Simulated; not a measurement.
# I, r2SCAN: a self-consistent calculation at fixed positions

Program: an electronic-structure code (development build), plane waves with its own PAW datasets. The system is an isolated atom, molecule or cluster in a periodic box.

## Input

Lengths are in Å, energies in eV and positions fractional. Keys for the starting density, mixing and convergence are left out.

```yaml
crystal:
  lattice:
    - [8.365554, 0.0, 0.0]
    - [0.0, 11.998238, 0.0]
    - [0.0, 0.0, 11.131277]
  atoms:
    - { symbol: I, position: [0.695877, 0.077013, 0.872943] }
kpoints:
  mp_grid: { grid: [1, 1, 1], shift: [0.0, 0.0, 0.0] }
magnetization:
  spin_polarized: false
scf:
  occupations: { method: fermi_dirac }
  lower_state_search: "off"
hamiltonian:
  pseudopotentials: { kind: paw }
  xc: r2scan
basis:
  ecutwfc: 500
```

## Result

- Free energy: -7526.5940 eV per cell, -7526.5940 eV per atom (its zero depends on the PAW datasets)
- Energy extrapolated to zero smearing: -7526.4589 eV per cell
- Valence electrons: 17
- k-points at the start of the run: 1
- Spin: not polarised

Electrons near each atom are the smooth valence density's integral over a sphere (radii in Å: I 1.40). The spheres may overlap, only waves up to 11 Å⁻¹ are summed, and the values aren't ionic charges.

| Atom | Electrons |
|---|---|
| I 1 | 14.88 |

Long-wave Fourier components of the smooth valence density, as its integral over the cell times exp(-iG·r), in electrons:

| h k l | d, Å | Re | Im |
|---|---|---|---|
| 0 1 0 | 11.998 | 14.5 | -7.60 |
| 0 0 1 | 11.131 | 11.3 | 11.6 |
| 1 0 0 | 8.366 | -5.23 | 14.8 |
| 0 1 1 | 8.160 | 14.8 | 4.83 |
| 0 1 -1 | 8.160 | 4.45 | -15.0 |
| 1 1 0 | 6.862 | 2.16 | 14.9 |
| 1 -1 0 | 6.862 | -11.1 | 10.3 |
| 1 0 1 | 6.688 | -13.6 | 6.29 |
| 1 0 -1 | 6.688 | 6.64 | 13.5 |
| 0 2 0 | 5.999 | 8.28 | -12.0 |
| 1 1 1 | 5.841 | -8.81 | 11.5 |
| 1 1 -1 | 5.841 | 11.7 | 8.52 |
| 1 -1 1 | 5.841 | -14.5 | -0.74 |
| 1 -1 -1 | 5.841 | -0.37 | 14.5 |

This state isn't known to be the ground state.
